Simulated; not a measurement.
# Se2Ti, r2SCAN: a self-consistent calculation at fixed positions

Program: an electronic-structure code (development build), plane waves with its own PAW datasets. The cell is disordered. It was generated, and needn't be a real material.

## Input

Lengths are in Å, energies in eV and positions fractional. Keys for the starting density, mixing and convergence are left out.

```yaml
crystal:
  lattice:
    - [4.13371, -0.052137, -1.371952]
    - [-0.097604, 3.893368, 0.750523]
    - [0.301114, -0.307579, 4.330096]
  atoms:
    - { symbol: Se, position: [0.568608, 0.24893, 0.056323] }
    - { symbol: Se, position: [0.962645, 0.954256, 0.812938] }
    - { symbol: Ti, position: [0.198506, 0.537339, 0.422543] }
kpoints:
  mp_grid: { grid: [4, 5, 4], shift: [0.5, 0.5, 0.0] }
magnetization:
  spin_polarized: false
scf:
  occupations: { method: fermi_dirac }
  lower_state_search: "off"
hamiltonian:
  pseudopotentials: { kind: paw }
  xc: r2scan
basis:
  ecutwfc: 500
```

## Result

- Free energy: -13460.8756 eV per cell, -4486.9585 eV per atom (its zero depends on the PAW datasets)
- Energy extrapolated to zero smearing: -13460.8386 eV per cell
- Valence electrons: 44
- k-points at the start of the run: 40
- Spin: not polarised

Electrons near each atom are the smooth valence density's integral over a sphere (radii in Å: Se 1.40, Ti 1.40). The spheres may overlap, only waves up to 11 Å⁻¹ are summed, and the values aren't ionic charges.

| Atom | Electrons |
|---|---|
| Se 1 | 14.91 |
| Se 2 | 14.92 |
| Ti 3 | 10.29 |

Long-wave Fourier components of the smooth valence density, as the integral over the cell of the density times exp(-iG·r), in electrons:

| h k l | d, Å | Re | Im |
|---|---|---|---|
| 1 0 0 | 4.211 | 3.64 | 0.04 |
| 0 0 1 | 4.197 | 9.28 | 3.31 |
| 0 1 0 | 3.930 | 3.78 | -7.01 |
| 1 0 -1 | 3.406 | -3.59 | -0.91 |
| 0 1 1 | 3.019 | 4.33 | 2.44 |
| 1 -1 0 | 2.976 | 2.45 | -4.35 |
| 1 1 0 | 2.780 | 12.6 | 21.3 |
| 1 -1 -1 | 2.764 | 3.07 | -26.6 |
| 0 1 -1 | 2.739 | 15.0 | -21.8 |
| 1 0 1 | 2.671 | -10.2 | 21.5 |
| 1 1 -1 | 2.418 | 5.69 | -1.95 |
| 1 1 1 | 2.228 | 7.97 | 10.1 |
| 1 -1 1 | 2.190 | 2.30 | -1.00 |
| 2 0 0 | 2.106 | 8.58 | -5.64 |

This state isn't known to be the ground state.
